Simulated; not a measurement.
# Cs2PdC2, r2SCAN: a self-consistent calculation at fixed positions

Program: an electronic-structure code (development build), plane waves with its own PAW datasets. The cell is disordered. It was generated, and needn't be a real material.

## Input

Lengths are in Å, energies in eV and positions fractional. Keys for the starting density, mixing and convergence are left out.

```yaml
crystal:
  lattice:
    - [4.613166, 0.53667, 0.393846]
    - [0.144347, 6.758078, -0.650137]
    - [0.863652, 0.233931, 5.21138]
  atoms:
    - { symbol: Cs, position: [0.120447, 0.929449, 0.620325] }
    - { symbol: Cs, position: [0.31467, 0.399135, 0.981618] }
    - { symbol: Pd, position: [0.704274, 0.747248, 0.132231] }
    - { symbol: C, position: [0.843725, 0.068311, 0.194764] }
    - { symbol: C, position: [0.712582, 0.633243, 0.548713] }
kpoints:
  mp_grid: { grid: [4, 3, 4], shift: [0.5, 0.0, 0.5] }
magnetization:
  spin_polarized: false
scf:
  occupations: { method: fermi_dirac }
  lower_state_search: "off"
hamiltonian:
  pseudopotentials: { kind: paw }
  xc: r2scan
basis:
  ecutwfc: 500
```

## Result

- Free energy: -18850.3890 eV per cell, -3770.0778 eV per atom (its zero depends on the PAW datasets)
- Energy extrapolated to zero smearing: -18850.2646 eV per cell
- Valence electrons: 44
- k-points at the start of the run: 24
- Spin: not polarised

Electrons near each atom are the smooth valence density's integral over a sphere (radii in Å: Cs 1.40, Pd 1.40, C 1.06). The spheres may overlap, only waves up to 11 Å⁻¹ are summed, and the values aren't ionic charges.

| Atom | Electrons |
|---|---|
| Cs 1 | 6.71 |
| Cs 2 | 6.68 |
| Pd 3 | 17.04 |
| C 4 | 3.10 |
| C 5 | 3.11 |

Long-wave Fourier components of the smooth valence density, as its integral over the cell times exp(-iG·r), in electrons:

| h k l | d, Å | Re | Im |
|---|---|---|---|
| 0 1 0 | 6.713 | 1.33 | 16.5 |
| 0 0 1 | 5.102 | 9.79 | -8.84 |
| 1 0 0 | 4.466 | -1.35 | 11.3 |
| 0 1 -1 | 4.233 | -12.0 | 3.03 |
| 1 1 0 | 3.993 | -9.03 | -2.04 |
| 0 1 1 | 3.911 | 3.33 | 2.23 |
| 1 0 1 | 3.896 | 8.22 | 8.29 |
| 1 -1 0 | 3.494 | 19.9 | 3.06 |
| 1 1 1 | 3.466 | -10.2 | 13.5 |
| 0 2 0 | 3.356 | -7.80 | 1.44 |
| 1 -1 1 | 3.281 | 15.4 | 1.06 |
| 1 0 -1 | 2.998 | -15.0 | 2.36 |
| 0 2 -1 | 2.916 | -4.56 | -6.13 |
| 1 1 -1 | 2.898 | -7.41 | -4.53 |

This state isn't known to be the ground state.
